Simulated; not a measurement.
# NiSi3P4, r2SCAN +U: a self-consistent calculation at fixed positions

Program: an electronic-structure code (development build), plane waves with its own PAW datasets. The cell matches entry 1535789 of the Crystallography Open Database, at 0.978 times its volume per atom.

## Input

Lengths are in Å, energies in eV and positions fractional. Keys for the starting density, mixing and convergence are left out.

```yaml
crystal:
  lattice:
    - [0.0, 5.121439, 0.0]
    - [5.121439, 0.0, 0.0]
    - [2.56072, 2.56072, -5.136526]
  atoms:
    - { symbol: Ni, position: [0.0, 0.0, 0.0] }
    - { symbol: Si, position: [0.5, 0.5, 0.0] }
    - { symbol: P, position: [0.6386, 0.1242, 0.2372] }
    - { symbol: P, position: [0.8758, 0.8758, 0.7628] }
    - { symbol: P, position: [0.1242, 0.6386, 0.2372] }
    - { symbol: P, position: [0.3614, 0.3614, 0.7628] }
    - { symbol: Si, position: [0.25, 0.75, 0.5] }
    - { symbol: Si, position: [0.75, 0.25, 0.5] }
kpoints:
  mp_grid: { grid: [4, 4, 4], shift: [0.0, 0.0, 0.0] }
magnetization:
  spin_polarized: false
scf:
  occupations: { method: tetrahedron }
  lower_state_search: "off"
hamiltonian:
  pseudopotentials: { kind: paw }
  xc: r2scan
  hubbard:
    projectors: all-electron-ortho-atomic
    sites: [{ species: Ni, l: d, u_eff: 6.72 }]
basis:
  ecutwfc: 500
```

## Result

- Free energy: -10798.6673 eV per cell, -1349.8334 eV per atom (its zero depends on the PAW datasets)
- Valence electrons: 50
- k-points at the start of the run: 13
- Spin: not polarised

Electrons near each atom are the smooth valence density's integral over a sphere (radii in Å: Ni 1.38, Si 1.40, P 1.39). The spheres may overlap, only waves up to 11 Å⁻¹ are summed, and the values aren't ionic charges.

| Atom | Electrons |
|---|---|
| Ni 1 | 18.56 |
| Si 2 | 3.85 |
| P 3 | 5.06 |
| P 4 | 5.06 |
| P 5 | 5.06 |
| P 6 | 5.06 |
| Si 7 | 3.72 |
| Si 8 | 3.72 |

Eigenvalues of the Hubbard occupation matrices (for one spin):

- Ni 1 3d: 0.91 0.91 0.91 0.93 0.93

Long-wave Fourier components of the smooth valence density, as its integral over the cell times exp(-iG·r), in electrons:

| h k l | d, Å | Re | Im |
|---|---|---|---|
| 0 0 1 | 5.136 | 15.0 | 0.00 |
| 0 1 0 | 4.583 | 14.2 | 0.00 |
| 0 1 1 | 4.583 | 14.2 | 0.00 |
| 1 0 0 | 4.583 | 14.2 | 0.00 |
| 1 0 1 | 4.583 | 14.2 | 0.00 |
| 1 1 1 | 3.621 | 13.5 | 0.00 |
| 1 -1 0 | 3.621 | 13.5 | 0.00 |
| 1 1 0 | 2.960 | 16.7 | 6.98 |
| 1 1 2 | 2.960 | 16.7 | -6.98 |
| 1 -1 1 | 2.960 | 16.7 | 6.98 |
| 1 -1 -1 | 2.960 | 16.7 | -6.98 |
| 0 1 2 | 2.847 | 12.4 | 0.00 |
| 0 1 -1 | 2.847 | 12.4 | 0.00 |
| 1 0 2 | 2.847 | 12.4 | 0.00 |

This state isn't known to be the ground state.
